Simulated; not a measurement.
# Ti4Dy6Ga6, r2SCAN: a self-consistent calculation at fixed positions

Program: an electronic-structure code (development build), plane waves with its own PAW datasets. The cell is a known structure type with other elements put in, at an estimated volume. It was generated, and needn't be a real material.

## Input

Lengths are in Å, energies in eV and positions fractional. Keys for the starting density, mixing and convergence are left out.

```yaml
crystal:
  lattice:
    - [8.611948, 0.0, 0.0]
    - [-4.305974, 7.45817, 0.0]
    - [0.0, 0.0, 5.989602]
  atoms:
    - { symbol: Ti, position: [0.3333, 0.6667, 0.0] }
    - { symbol: Ti, position: [0.6666, 0.3333, 0.5] }
    - { symbol: Ti, position: [0.6667, 0.3333, 0.0] }
    - { symbol: Ti, position: [0.3334, 0.6667, 0.5] }
    - { symbol: Dy, position: [0.239, 0.0, 0.25] }
    - { symbol: Dy, position: [0.239, 0.239, 0.75] }
    - { symbol: Dy, position: [0.0, 0.239, 0.25] }
    - { symbol: Dy, position: [0.761, 0.0, 0.75] }
    - { symbol: Dy, position: [0.761, 0.761, 0.25] }
    - { symbol: Dy, position: [0.0, 0.761, 0.75] }
    - { symbol: Ga, position: [0.61, 0.0, 0.25] }
    - { symbol: Ga, position: [0.61, 0.61, 0.75] }
    - { symbol: Ga, position: [0.0, 0.61, 0.25] }
    - { symbol: Ga, position: [0.39, 0.0, 0.75] }
    - { symbol: Ga, position: [0.39, 0.39, 0.25] }
    - { symbol: Ga, position: [0.0, 0.39, 0.75] }
kpoints:
  mp_grid: { grid: [3, 3, 3], shift: [0.0, 0.0, 0.5] }
magnetization:
  spin_polarized: false
scf:
  occupations: { method: fermi_dirac }
  lower_state_search: standard
hamiltonian:
  pseudopotentials: { kind: paw }
  xc: r2scan
basis:
  ecutwfc: 500
```

## Result

- Free energy: -96444.3904 eV per cell, -6027.7744 eV per atom (its zero depends on the PAW datasets)
- Energy extrapolated to zero smearing: -96443.2844 eV per cell
- Valence electrons: 246
- k-points at the start of the run: 10
- Spin: not polarised

Electrons near each atom are the smooth valence density's integral over a sphere (radii in Å: Ti 1.40, Dy 1.40, Ga 1.40). The spheres may overlap, only waves up to 11 Å⁻¹ are summed, and the values aren't ionic charges.

| Atom | Electrons |
|---|---|
| Ti 1 | 10.47 |
| Ti 2 | 10.47 |
| Ti 3 | 10.47 |
| Ti 4 | 10.47 |
| Dy 5 | 17.80 |
| Dy 6 | 17.81 |
| Dy 7 | 17.81 |
| Dy 8 | 17.80 |
| Dy 9 | 17.81 |
| Dy 10 | 17.81 |
| Ga 11 | 12.03 |
| Ga 12 | 12.02 |
| Ga 13 | 12.02 |
| Ga 14 | 12.03 |
| Ga 15 | 12.02 |
| Ga 16 | 12.02 |

Long-wave Fourier components of the smooth valence density, as its integral over the cell times exp(-iG·r), in electrons:

| h k l | d, Å | Re | Im |
|---|---|---|---|
| 0 1 0 | 7.458 | 6.56 | 0.00 |
| 1 0 0 | 7.458 | 6.55 | 0.00 |
| 1 -1 0 | 7.458 | 6.55 | 0.00 |
| 1 1 0 | 4.306 | -18.9 | 0.00 |
| 1 -2 0 | 4.306 | -18.9 | 0.00 |
| 2 -1 0 | 4.306 | -18.9 | 0.00 |
| 0 2 0 | 3.729 | -17.3 | 0.00 |
| 2 0 0 | 3.729 | -17.2 | 0.00 |
| 2 -2 0 | 3.729 | -17.2 | 0.00 |
| 1 1 1 | 3.496 | -6.93 | 0.00 |
| 1 1 -1 | 3.496 | 6.93 | 0.00 |
| 1 -2 1 | 3.496 | -6.93 | 0.00 |
| 1 -2 -1 | 3.496 | 6.93 | 0.00 |
| 2 -1 1 | 3.496 | 6.93 | 0.00 |

This state isn't known to be the ground state.
